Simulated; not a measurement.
# H4O4Pb4Br4, a composed functional: a self-consistent calculation at fixed positions

Program: an electronic-structure code (development build), plane waves with its own PAW datasets. The cell is strained, with displaced atoms. It was generated, and needn't be a real material.

## Input

Lengths are in Å, energies in eV and positions fractional. Keys for the starting density, mixing and convergence are left out.

```yaml
crystal:
  lattice:
    - [7.337119, -0.034996, -0.108799]
    - [-0.019358, 4.005702, -0.018263]
    - [-0.147523, -0.044769, 9.961063]
  atoms:
    - { symbol: H, position: [0.300963, 0.250495, 0.382678] }
    - { symbol: H, position: [0.204993, 0.743355, 0.882908] }
    - { symbol: H, position: [0.796391, 0.250806, 0.114765] }
    - { symbol: H, position: [0.704187, 0.745492, 0.618293] }
    - { symbol: O, position: [0.377367, 0.252654, 0.458352] }
    - { symbol: O, position: [0.121024, 0.748595, 0.963473] }
    - { symbol: O, position: [0.878253, 0.256787, 0.037303] }
    - { symbol: O, position: [0.622286, 0.75337, 0.534089] }
    - { symbol: Pb, position: [0.190801, 0.248234, 0.08445] }
    - { symbol: Pb, position: [0.310071, 0.752984, 0.58519] }
    - { symbol: Pb, position: [0.692474, 0.256832, 0.412184] }
    - { symbol: Pb, position: [0.811416, 0.738396, 0.917304] }
    - { symbol: Br, position: [0.055771, 0.753795, 0.323879] }
    - { symbol: Br, position: [0.44711, 0.258287, 0.824308] }
    - { symbol: Br, position: [0.553357, 0.757181, 0.17896] }
    - { symbol: Br, position: [0.946579, 0.247887, 0.679804] }
kpoints:
  mp_grid: { grid: [3, 5, 2], shift: [0.0, 0.5, 0.5] }
magnetization:
  spin_polarized: false
scf:
  occupations: { method: gaussian, width: 0.0415 }
  lower_state_search: "off"
hamiltonian:
  pseudopotentials: { kind: paw }
  xc:
    exchange: { pbe: { weight: 1.0, kappa: 0.762, mu: 0.1965 } }
    correlation: { pbe: { weight: 1.0, beta: 0.0817 } }
basis:
  ecutwfc: 420
```

## Result

- Free energy: -60819.6257 eV per cell, -3801.2266 eV per atom (its zero depends on the PAW datasets)
- Energy extrapolated to zero smearing: -60819.6257 eV per cell
- Valence electrons: 112
- k-points at the start of the run: 15
- Spin: not polarised

Electrons near each atom are the smooth valence density's integral over a sphere (radii in Å: H 0.66, O 0.95, Pb 1.40, Br 1.40). The spheres may overlap, only waves up to 11 Å⁻¹ are summed, and the values aren't ionic charges.

| Atom | Electrons |
|---|---|
| H 1 | 1.17 |
| H 2 | 0.91 |
| H 3 | 0.99 |
| H 4 | 0.93 |
| O 5 | 5.87 |
| O 6 | 5.79 |
| O 7 | 5.82 |
| O 8 | 5.78 |
| Pb 9 | 11.87 |
| Pb 10 | 11.85 |
| Pb 11 | 11.86 |
| Pb 12 | 11.89 |
| Br 13 | 6.06 |
| Br 14 | 6.06 |
| Br 15 | 6.07 |
| Br 16 | 6.06 |

Long-wave Fourier components of the smooth valence density, as its integral over the cell times exp(-iG·r), in electrons:

| h k l | d, Å | Re | Im |
|---|---|---|---|
| 0 0 1 | 9.957 | 0.30 | -0.59 |
| 1 0 0 | 7.334 | 0.19 | -0.04 |
| 1 0 -1 | 5.991 | 21.3 | -0.23 |
| 1 0 1 | 5.823 | 21.6 | 0.39 |
| 0 0 2 | 4.979 | 27.6 | 0.76 |
| 1 0 -2 | 4.177 | 18.3 | 0.23 |
| 1 0 2 | 4.064 | -17.3 | -0.23 |
| 0 1 0 | 4.005 | -0.96 | -0.03 |
| 0 1 -1 | 3.728 | 9.62 | 0.16 |
| 0 1 1 | 3.704 | -10.9 | -0.64 |
| 2 0 0 | 3.667 | -15.1 | 0.35 |
| 1 -1 0 | 3.530 | -0.25 | -1.01 |
| 1 1 0 | 3.501 | -0.11 | -1.03 |
| 2 0 -1 | 3.475 | 14.8 | -0.28 |

This state isn't known to be the ground state.
